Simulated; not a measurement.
# Cu2Nb4Se8, r2SCAN: a self-consistent calculation at fixed positions

Program: an electronic-structure code (development build), plane waves with its own PAW datasets. The cell is a known structure type with other elements put in, at an estimated volume. It was generated, and needn't be a real material.

## Input

Lengths are in Å, energies in eV and positions fractional. Keys for the starting density, mixing and convergence are left out.

```yaml
crystal:
  lattice:
    - [-3.903206, 3.903206, 5.038248]
    - [3.903206, -3.903206, 5.038248]
    - [3.903206, 3.903206, -5.038248]
  atoms:
    - { symbol: Cu, position: [0.125, 0.875, 0.25] }
    - { symbol: Cu, position: [0.875, 0.125, 0.75] }
    - { symbol: Nb, position: [0.0, 0.5, 0.5] }
    - { symbol: Nb, position: [0.5, 0.5, 0.5] }
    - { symbol: Nb, position: [0.5, 0.5, 0.0] }
    - { symbol: Nb, position: [0.5, 0.0, 0.0] }
    - { symbol: Se, position: [0.7152, 0.248, 0.4672] }
    - { symbol: Se, position: [0.248, 0.2808, 0.5328] }
    - { symbol: Se, position: [0.2808, 0.248, 0.0328] }
    - { symbol: Se, position: [0.248, 0.7152, 0.9672] }
    - { symbol: Se, position: [0.2848, 0.752, 0.5328] }
    - { symbol: Se, position: [0.752, 0.2848, 0.0328] }
    - { symbol: Se, position: [0.7192, 0.752, 0.9672] }
    - { symbol: Se, position: [0.752, 0.7192, 0.4672] }
kpoints:
  mp_grid: { grid: [3, 3, 3], shift: [0.5, 0.5, 0.5] }
magnetization:
  spin_polarized: false
scf:
  occupations: { method: fermi_dirac }
  lower_state_search: "off"
hamiltonian:
  pseudopotentials: { kind: paw }
  xc: r2scan
basis:
  ecutwfc: 500
```

## Result

- Free energy: -75350.5744 eV per cell, -5382.1839 eV per atom (its zero depends on the PAW datasets)
- Energy extrapolated to zero smearing: -75350.4202 eV per cell
- Valence electrons: 218
- k-points at the start of the run: 6
- Spin: not polarised

Electrons near each atom are the smooth valence density's integral over a sphere (radii in Å: Cu 1.40, Nb 1.40, Se 1.40). The spheres may overlap, only waves up to 11 Å⁻¹ are summed, and the values aren't ionic charges.

| Atom | Electrons |
|---|---|
| Cu 1 | 18.33 |
| Cu 2 | 18.33 |
| Nb 3 | 11.37 |
| Nb 4 | 11.37 |
| Nb 5 | 11.37 |
| Nb 6 | 11.37 |
| Se 7 | 15.30 |
| Se 8 | 15.30 |
| Se 9 | 15.30 |
| Se 10 | 15.30 |
| Se 11 | 15.30 |
| Se 12 | 15.30 |
| Se 13 | 15.30 |
| Se 14 | 15.30 |

Long-wave Fourier components of the smooth valence density, as its integral over the cell times exp(-iG·r), in electrons:

| h k l | d, Å | Re | Im |
|---|---|---|---|
| 0 1 0 | 6.171 | -7.72 | 0.00 |
| 0 1 -1 | 6.171 | 7.72 | 0.00 |
| 1 0 0 | 6.171 | -7.72 | 0.00 |
| 1 0 -1 | 6.171 | -7.72 | 0.00 |
| 1 -1 -1 | 3.903 | 36.2 | 0.00 |
| 1 -1 1 | 3.903 | -36.2 | 0.00 |
| 0 2 -1 | 3.721 | -31.0 | 0.00 |
| 1 1 -2 | 3.721 | -31.0 | 0.00 |
| 2 0 -1 | 3.721 | 31.0 | 0.00 |
| 1 1 0 | 3.721 | 31.0 | 0.00 |
| 0 1 1 | 3.299 | 26.3 | 0.00 |
| 0 1 -2 | 3.299 | -26.3 | 0.00 |
| 1 0 1 | 3.299 | -26.3 | 0.00 |
| 1 0 -2 | 3.299 | -26.3 | 0.00 |

This state isn't known to be the ground state.
